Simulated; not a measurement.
# Si4Zn4Ba2, a composed functional: a self-consistent calculation at fixed positions

Program: an electronic-structure code (development build), plane waves with its own PAW datasets. The cell is a known structure type with other elements put in, at an estimated volume, with no exact symmetry. It was generated, and needn't be a real material.

## Input

Lengths are in Å, energies in eV and positions fractional. Keys for the starting density, mixing and convergence are left out.

```yaml
crystal:
  lattice:
    - [4.39396919, -0.02109552, 0.01719744]
    - [-0.02109552, 4.36155662, 0.00649383]
    - [0.04154384, 0.01568764, 10.60092037]
  atoms:
    - { symbol: Si, position: [0.99527, 0.475753, 0.869513] }
    - { symbol: Si, position: [0.491166, 0.989742, 0.148992] }
    - { symbol: Zn, position: [0.018349, 0.541381, 0.618729] }
    - { symbol: Zn, position: [0.517938, 0.994032, 0.367846] }
    - { symbol: Ba, position: [0.96589, 0.503183, 0.253484] }
    - { symbol: Ba, position: [0.476278, 0.995295, 0.750147] }
    - { symbol: Si, position: [0.996594, 0.982065, 0.484499] }
    - { symbol: Si, position: [0.518181, 0.539723, 0.506323] }
    - { symbol: Zn, position: [0.003298, 0.987495, 0.994371] }
    - { symbol: Zn, position: [0.525666, 0.481359, 0.98581] }
kpoints:
  mp_grid: { grid: [4, 4, 2], shift: [0.0, 0.0, 0.5] }
magnetization:
  spin_polarized: false
scf:
  occupations: { method: fermi_dirac }
  lower_state_search: "off"
hamiltonian:
  pseudopotentials: { kind: paw }
  xc: { exchange: r2scan, correlation: pbe }
basis:
  ecutwfc: 500
```

## Result

- Free energy: -27786.8052 eV per cell, -2778.6805 eV per atom (its zero depends on the PAW datasets)
- Energy extrapolated to zero smearing: -27786.7795 eV per cell
- Valence electrons: 84
- k-points at the start of the run: 16
- Spin: not polarised

Electrons near each atom are the smooth valence density's integral over a sphere (radii in Å: Si 1.40, Zn 1.40, Ba 1.40). The spheres may overlap, only waves up to 11 Å⁻¹ are summed, and the values aren't ionic charges.

| Atom | Electrons |
|---|---|
| Si 1 | 3.41 |
| Si 2 | 3.28 |
| Zn 3 | 11.48 |
| Zn 4 | 11.59 |
| Ba 5 | 7.45 |
| Ba 6 | 7.43 |
| Si 7 | 3.27 |
| Si 8 | 3.26 |
| Zn 9 | 11.25 |
| Zn 10 | 11.28 |

Long-wave Fourier components of the smooth valence density, as its integral over the cell times exp(-iG·r), in electrons:

| h k l | d, Å | Re | Im |
|---|---|---|---|
| 0 0 1 | 10.601 | 4.03 | 0.25 |
| 0 0 2 | 5.300 | 11.4 | 3.31 |
| 1 0 0 | 4.394 | 0.10 | 1.99 |
| 0 1 0 | 4.361 | 0.41 | 3.43 |
| 1 0 1 | 4.070 | 2.88 | 6.78 |
| 1 0 -1 | 4.048 | -3.57 | -4.59 |
| 0 1 1 | 4.038 | -0.73 | -10.2 |
| 0 1 -1 | 4.029 | 1.39 | 3.66 |
| 0 0 3 | 3.534 | 25.3 | 5.30 |
| 1 0 2 | 3.396 | -0.34 | -14.2 |
| 0 1 2 | 3.373 | 0.79 | 14.1 |
| 1 0 -2 | 3.370 | 4.56 | 16.2 |
| 0 1 -2 | 3.363 | -4.07 | -13.8 |
| 1 -1 0 | 3.110 | -7.20 | -4.21 |

This state isn't known to be the ground state.
